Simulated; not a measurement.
# Ni2Cr4O8S, a composed functional: a self-consistent calculation at fixed positions

Program: an electronic-structure code (development build), plane waves with its own PAW datasets. The cell is a crystal's, with a point defect. It was generated, and needn't be a real material.

## Input

Lengths are in Å, energies in eV and positions fractional. Keys for the starting density, mixing and convergence are left out.

```yaml
crystal:
  lattice:
    - [0.067682, 4.29642, 4.338572]
    - [4.337499, -0.006676, 4.41293]
    - [4.402459, 4.435738, -0.071636]
  atoms:
    - { symbol: Ni, position: [0.990106, 0.96742, 0.019979] }
    - { symbol: Ni, position: [0.244117, 0.252017, 0.219861] }
    - { symbol: Cr, position: [0.61854, 0.588902, 0.63109] }
    - { symbol: Cr, position: [0.106321, 0.627234, 0.635328] }
    - { symbol: Cr, position: [0.600301, 0.652559, 0.117459] }
    - { symbol: Cr, position: [0.618158, 0.155903, 0.613668] }
    - { symbol: O, position: [0.385664, 0.413807, 0.371434] }
    - { symbol: O, position: [0.41408, 0.840783, 0.875967] }
    - { symbol: O, position: [0.369876, 0.397443, 0.843934] }
    - { symbol: O, position: [0.846472, 0.394154, 0.911775] }
    - { symbol: O, position: [0.855878, 0.394912, 0.399913] }
    - { symbol: O, position: [0.865866, 0.844314, 0.854769] }
    - { symbol: O, position: [0.383956, 0.832538, 0.330636] }
    - { symbol: O, position: [0.916955, 0.838603, 0.38653] }
    - { symbol: S, position: [0.244341, 0.208687, 0.649093] }
kpoints:
  mp_grid: { grid: [4, 4, 4], shift: [0.0, 0.5, 0.0] }
magnetization:
  spin_polarized: false
scf:
  occupations: { method: fermi_dirac }
  lower_state_search: "off"
hamiltonian:
  pseudopotentials: { kind: paw }
  xc: { exchange: r2scan, correlation: pbesol }
basis:
  ecutwfc: 500
```

## Result

- Free energy: -30704.5245 eV per cell, -2046.9683 eV per atom (its zero depends on the PAW datasets)
- Energy extrapolated to zero smearing: -30704.2274 eV per cell
- Valence electrons: 146
- k-points at the start of the run: 32
- Spin: not polarised

Electrons near each atom are the smooth valence density's integral over a sphere (radii in Å: Ni 1.38, Cr 1.40, O 0.95, S 1.32). The spheres may overlap, only waves up to 11 Å⁻¹ are summed, and the values aren't ionic charges.

| Atom | Electrons |
|---|---|
| Ni 1 | 17.63 |
| Ni 2 | 17.55 |
| Cr 3 | 13.58 |
| Cr 4 | 14.06 |
| Cr 5 | 14.45 |
| Cr 6 | 13.79 |
| O 7 | 5.86 |
| O 8 | 5.72 |
| O 9 | 5.75 |
| O 10 | 5.65 |
| O 11 | 5.71 |
| O 12 | 5.72 |
| O 13 | 5.74 |
| O 14 | 5.66 |
| S 15 | 6.27 |

Long-wave Fourier components of the smooth valence density, as its integral over the cell times exp(-iG·r), in electrons:

| h k l | d, Å | Re | Im |
|---|---|---|---|
| 0 0 1 | 5.154 | 0.29 | 3.21 |
| 0 1 0 | 5.052 | -7.76 | 3.15 |
| 1 1 1 | 5.044 | -7.54 | -5.32 |
| 1 0 0 | 4.940 | -2.42 | -2.19 |
| 1 1 0 | 4.410 | 1.23 | 2.51 |
| 1 0 1 | 4.366 | -1.74 | -1.94 |
| 0 1 1 | 4.335 | 8.53 | 1.98 |
| 0 1 -1 | 3.155 | 24.4 | 10.4 |
| 1 1 2 | 3.124 | 25.9 | 3.70 |
| 1 2 1 | 3.093 | 29.1 | 0.10 |
| 1 0 -1 | 3.089 | 24.9 | 0.82 |
| 2 1 1 | 3.052 | 25.6 | 3.43 |
| 1 -1 0 | 3.030 | 29.5 | -4.25 |
| 1 1 -1 | 2.684 | 20.5 | -20.6 |

This state isn't known to be the ground state.
